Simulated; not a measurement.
# Ca2C2O6, a composed functional: a self-consistent calculation at fixed positions

Program: an electronic-structure code (development build), plane waves with its own PAW datasets. The cell matches entry 9000970 of the Crystallography Open Database, at 1.046 times its volume per atom.

## Input

Lengths are in Å, energies in eV and positions fractional. Keys for the starting density, mixing and convergence are left out.

```yaml
crystal:
  lattice:
    - [2.52548306, 1.45809089, 5.917152]
    - [-2.52548306, 1.45809089, 5.917152]
    - [0.0, -2.91617164, 5.917152]
  atoms:
    - { symbol: Ca, position: [0.0, 0.0, 0.0] }
    - { symbol: Ca, position: [0.5, 0.5, 0.5] }
    - { symbol: C, position: [0.25, 0.25, 0.25] }
    - { symbol: C, position: [0.75, 0.75, 0.75] }
    - { symbol: O, position: [0.503, 0.997, 0.25] }
    - { symbol: O, position: [0.25, 0.503, 0.997] }
    - { symbol: O, position: [0.997, 0.25, 0.503] }
    - { symbol: O, position: [0.497, 0.003, 0.75] }
    - { symbol: O, position: [0.75, 0.497, 0.003] }
    - { symbol: O, position: [0.003, 0.75, 0.497] }
kpoints:
  mp_grid: { grid: [4, 4, 4], shift: [0.0, 0.0, 0.0] }
magnetization:
  spin_polarized: false
scf:
  occupations: { method: fermi_dirac }
  lower_state_search: "off"
hamiltonian:
  pseudopotentials: { kind: paw }
  xc: { exchange: rpw86, correlation: vwn5 }
basis:
  ecutwfc: 420
```

## Result

- Free energy: -7729.0712 eV per cell, -772.9071 eV per atom (its zero depends on the PAW datasets)
- Energy extrapolated to zero smearing: -7729.0712 eV per cell
- Valence electrons: 64
- k-points at the start of the run: 13
- Spin: not polarised

Electrons near each atom are the smooth valence density's integral over a sphere (radii in Å: Ca 1.40, C 1.06, O 0.95). The spheres may overlap, only waves up to 11 Å⁻¹ are summed, and the values aren't ionic charges.

| Atom | Electrons |
|---|---|
| Ca 1 | 8.43 |
| Ca 2 | 8.43 |
| C 3 | 6.05 |
| C 4 | 6.05 |
| O 5 | 6.01 |
| O 6 | 6.01 |
| O 7 | 6.01 |
| O 8 | 6.01 |
| O 9 | 6.01 |
| O 10 | 6.01 |

Long-wave Fourier components of the smooth valence density, as its integral over the cell times exp(-iG·r), in electrons:

| h k l | d, Å | Re | Im |
|---|---|---|---|
| 0 1 1 | 3.924 | -1.39 | 0.00 |
| 1 1 0 | 3.924 | -1.39 | 0.00 |
| 1 0 1 | 3.924 | -1.39 | 0.00 |
| 1 2 1 | 3.115 | 24.6 | 0.00 |
| 2 1 1 | 3.115 | 24.6 | 0.00 |
| 1 1 2 | 3.115 | 24.6 | 0.00 |
| 2 2 2 | 2.959 | -20.0 | 0.00 |
| 1 -1 0 | 2.526 | 4.49 | 0.00 |
| 0 1 -1 | 2.526 | 4.49 | 0.00 |
| 1 0 -1 | 2.526 | 4.49 | 0.00 |
| 0 2 1 | 2.323 | 15.1 | 0.00 |
| 1 2 0 | 2.323 | -15.1 | 0.00 |
| 2 0 1 | 2.323 | -15.1 | 0.00 |
| 2 1 0 | 2.323 | 15.1 | 0.00 |

This state isn't known to be the ground state.
